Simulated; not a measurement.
# Se4Ga2, PBE: a self-consistent calculation at fixed positions

Program: an electronic-structure code (development build), plane waves with its own PAW datasets. The cell is a known structure type with other elements put in, then strained and with its atoms displaced. It was generated, and needn't be a real material.

## Input

Lengths are in Å, energies in eV and positions fractional. Keys for the starting density, mixing and convergence are left out.

```yaml
crystal:
  lattice:
    - [0.065633, 0.03173, 6.001028]
    - [5.053219, -2.836653, 3.041033]
    - [5.07102, 2.979784, -2.928196]
  atoms:
    - { symbol: Se, position: [0.217448, 0.925459, 0.376451] }
    - { symbol: Se, position: [0.77189, 0.133803, 0.66762] }
    - { symbol: Se, position: [0.259527, 0.350844, 0.902723] }
    - { symbol: Se, position: [0.691847, 0.656172, 0.099956] }
    - { symbol: Ga, position: [0.263624, 0.013492, 0.014094] }
    - { symbol: Ga, position: [0.800367, 0.981512, 0.026448] }
kpoints:
  mp_grid: { grid: [4, 4, 4], shift: [0.0, 0.5, 0.0] }
magnetization:
  spin_polarized: false
scf:
  occupations: { method: fermi_dirac }
  lower_state_search: "off"
hamiltonian:
  pseudopotentials: { kind: paw }
  xc: pbe
basis:
  ecutwfc: 420
```

## Result

- Free energy: -29442.8375 eV per cell, -4907.1396 eV per atom (its zero depends on the PAW datasets)
- Energy extrapolated to zero smearing: -29442.7288 eV per cell
- Valence electrons: 90
- k-points at the start of the run: 32
- Spin: not polarised

Electrons near each atom are the smooth valence density's integral over a sphere (radii in Å: Se 1.40, Ga 1.40). The spheres may overlap, only waves up to 11 Å⁻¹ are summed, and the values aren't ionic charges.

| Atom | Electrons |
|---|---|
| Se 1 | 14.90 |
| Se 2 | 14.98 |
| Se 3 | 15.04 |
| Se 4 | 14.99 |
| Ga 5 | 12.60 |
| Ga 6 | 12.25 |

Long-wave Fourier components of the smooth valence density, as its integral over the cell times exp(-iG·r), in electrons:

| h k l | d, Å | Re | Im |
|---|---|---|---|
| 1 1 0 | 5.211 | 1.77 | -5.62 |
| 0 0 1 | 5.125 | 27.8 | -0.66 |
| 1 0 -1 | 5.112 | -0.06 | -0.23 |
| 0 1 1 | 5.060 | 22.2 | -2.50 |
| 0 1 0 | 5.001 | 27.6 | -3.35 |
| 1 0 0 | 4.209 | 1.37 | -1.17 |
| 1 1 -1 | 4.166 | -1.43 | -0.50 |
| 1 1 1 | 3.294 | -43.1 | 3.43 |
| 1 0 -2 | 3.224 | -43.0 | -10.7 |
| 1 2 0 | 3.208 | 42.0 | -4.77 |
| 1 -1 -1 | 3.180 | 45.7 | 11.5 |
| 2 1 -1 | 3.000 | 25.0 | 11.3 |
| 1 2 1 | 2.968 | 1.82 | 8.48 |
| 0 1 2 | 2.958 | 14.7 | 2.89 |

This state isn't known to be the ground state.
